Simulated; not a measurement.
# Ti2Na2S4, PBE with spin-orbit coupling: a self-consistent calculation at fixed positions

Program: an electronic-structure code (development build), plane waves with its own PAW datasets. The cell matches entry 1538532 of the Crystallography Open Database, at 1.034 times its volume per atom.

## Input

Lengths are in Å, energies in eV and positions fractional. Keys for the starting density, mixing and convergence are left out.

```yaml
crystal:
  lattice:
    - [0.0, 2.02549338, 13.87532041]
    - [-1.75413581, -1.0127568, 13.87532041]
    - [1.75413581, -1.0127568, 13.87532041]
  atoms:
    - { symbol: Ti, position: [0.0, 0.0, 0.0], spin: 1, spin_axis: [-0.54135, 0.41348, -0.7321] }
    - { symbol: Ti, position: [0.5, 0.5, 0.5], spin: 1, spin_axis: [-0.54135, 0.41348, -0.7321] }
    - { symbol: Na, position: [0.25, 0.25, 0.25] }
    - { symbol: Na, position: [0.75, 0.75, 0.75] }
    - { symbol: S, position: [0.137, 0.137, 0.137] }
    - { symbol: S, position: [0.637, 0.637, 0.637] }
    - { symbol: S, position: [0.363, 0.363, 0.363] }
    - { symbol: S, position: [0.863, 0.863, 0.863] }
kpoints:
  mp_grid: { grid: [6, 6, 6], shift: [0.5, 0.5, 0.5] }
magnetization:
  noncollinear: true
  spin_orbit: true
scf:
  occupations: { method: fermi_dirac }
hamiltonian:
  pseudopotentials: { kind: paw_fr }
  xc: pbe
basis:
  ecutwfc: 420
```

## Result

- Free energy: -11590.4339 eV per cell, -1448.8042 eV per atom (its zero depends on the PAW datasets)
- Energy extrapolated to zero smearing: -11590.3489 eV per cell
- Valence electrons: 66
- k-points at the start of the run: 108
- Spin: spinor wavefunctions
- Total spin moment of the cell: about (-0.5, 0.3, -0.6) μB

Electrons near each atom are the smooth valence density's integral over a sphere (radii in Å: Ti 1.40, Na 1.40, S 1.32). The spheres may overlap, only waves up to 11 Å⁻¹ are summed, and the values aren't ionic charges. The spin moments are the program's own, under a smooth weight round each atom that overlaps its neighbours', so an atom can show some of a neighbour's spin and they needn't add up to the total.

| Atom | Electrons | Spin moment (x, y, z), μB |
|---|---|---|
| Ti 1 | 11.33 | -0.15, 0.12, -0.21 |
| Ti 2 | 11.33 | -0.15, 0.12, -0.21 |
| Na 3 | 8.22 | 0.00, 0.00, 0.00 |
| Na 4 | 8.22 | 0.00, 0.00, 0.00 |
| S 5 | 5.55 | -0.01, 0.01, -0.01 |
| S 6 | 5.55 | -0.01, 0.01, -0.01 |
| S 7 | 5.55 | -0.01, 0.01, -0.01 |
| S 8 | 5.55 | -0.01, 0.01, -0.01 |

Long-wave Fourier components of the smooth valence density, as its integral over the cell times exp(-iG·r), in electrons:

| h k l | d, Å | Re | Im |
|---|---|---|---|
| 2 2 2 | 6.938 | 14.0 | 0.00 |
| 4 4 4 | 3.469 | 21.7 | 0.00 |
| 1 0 1 | 3.006 | -0.29 | 0.00 |
| 1 1 0 | 3.006 | -0.29 | 0.00 |
| 0 1 1 | 3.006 | -0.29 | 0.00 |
| 1 1 2 | 2.917 | 17.7 | 0.00 |
| 1 2 1 | 2.917 | 17.7 | 0.00 |
| 2 1 1 | 2.917 | 17.7 | 0.00 |
| 3 2 3 | 2.624 | 32.3 | 0.00 |
| 3 3 2 | 2.624 | 32.3 | 0.00 |
| 2 3 3 | 2.624 | 32.3 | 0.00 |
| 3 3 4 | 2.454 | -4.66 | 0.00 |
| 3 4 3 | 2.454 | -4.66 | 0.00 |
| 4 3 3 | 2.454 | -4.66 | 0.00 |

This state isn't known to be the ground state.
